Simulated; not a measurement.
# Li2Ti4O8, r2SCAN: a self-consistent calculation at fixed positions

Program: an electronic-structure code (development build), plane waves with its own PAW datasets. The cell is strained, with displaced atoms. It was generated, and needn't be a real material.

## Input

Lengths are in Å, energies in eV and positions fractional. Keys for the starting density, mixing and convergence are left out.

```yaml
crystal:
  lattice:
    - [-0.093885, 4.135467, 3.967716]
    - [4.102599, -0.123201, 3.997032]
    - [4.015913, 4.078097, -0.036515]
  atoms:
    - { symbol: Li, position: [0.010237, 0.987505, 0.005116] }
    - { symbol: Li, position: [0.250877, 0.26747, 0.222533] }
    - { symbol: Ti, position: [0.639948, 0.60502, 0.601424] }
    - { symbol: Ti, position: [0.141667, 0.634818, 0.59987] }
    - { symbol: Ti, position: [0.618217, 0.602288, 0.152108] }
    - { symbol: Ti, position: [0.634078, 0.111427, 0.643654] }
    - { symbol: O, position: [0.392117, 0.395825, 0.389141] }
    - { symbol: O, position: [0.4238, 0.875496, 0.84297] }
    - { symbol: O, position: [0.364706, 0.384061, 0.866647] }
    - { symbol: O, position: [0.86398, 0.412603, 0.852202] }
    - { symbol: O, position: [0.844752, 0.394293, 0.399538] }
    - { symbol: O, position: [0.862441, 0.838813, 0.847169] }
    - { symbol: O, position: [0.393779, 0.838436, 0.377549] }
    - { symbol: O, position: [0.852684, 0.87531, 0.420421] }
kpoints:
  mp_grid: { grid: [4, 4, 4], shift: [0.5, 0.5, 0.5] }
magnetization:
  spin_polarized: false
scf:
  occupations: { method: fermi_dirac }
  lower_state_search: "off"
hamiltonian:
  pseudopotentials: { kind: paw }
  xc: r2scan
basis:
  ecutwfc: 500
```

## Result

- Free energy: -14995.8291 eV per cell, -1071.1307 eV per atom (its zero depends on the PAW datasets)
- Energy extrapolated to zero smearing: -14995.7469 eV per cell
- Valence electrons: 102
- k-points at the start of the run: 32
- Spin: not polarised

Electrons near each atom are the smooth valence density's integral over a sphere (radii in Å: Li 1.40, Ti 1.40, O 0.95). The spheres may overlap, only waves up to 11 Å⁻¹ are summed, and the values aren't ionic charges.

| Atom | Electrons |
|---|---|
| Li 1 | 3.34 |
| Li 2 | 4.15 |
| Ti 3 | 12.64 |
| Ti 4 | 12.50 |
| Ti 5 | 12.56 |
| Ti 6 | 12.51 |
| O 7 | 5.95 |
| O 8 | 5.84 |
| O 9 | 5.82 |
| O 10 | 5.81 |
| O 11 | 5.96 |
| O 12 | 5.92 |
| O 13 | 5.90 |
| O 14 | 5.87 |

Long-wave Fourier components of the smooth valence density, as its integral over the cell times exp(-iG·r), in electrons:

| h k l | d, Å | Re | Im |
|---|---|---|---|
| 0 1 0 | 4.812 | -15.8 | 14.1 |
| 1 0 0 | 4.766 | -14.5 | 14.6 |
| 0 0 1 | 4.683 | -16.8 | 12.8 |
| 1 1 1 | 4.627 | -16.8 | -13.8 |
| 1 0 1 | 4.165 | -1.56 | -0.83 |
| 0 1 1 | 4.103 | 2.36 | -0.27 |
| 1 1 0 | 4.000 | 0.48 | 0.14 |
| 1 -1 0 | 2.989 | 4.42 | -0.23 |
| 0 1 -1 | 2.909 | 4.45 | -6.58 |
| 1 0 -1 | 2.868 | 4.93 | -3.88 |
| 2 1 1 | 2.862 | 5.12 | 0.97 |
| 1 1 2 | 2.861 | 5.31 | -0.52 |
| 1 2 1 | 2.861 | 5.64 | -4.77 |
| 1 -1 1 | 2.540 | 9.65 | -12.3 |

This state isn't known to be the ground state.
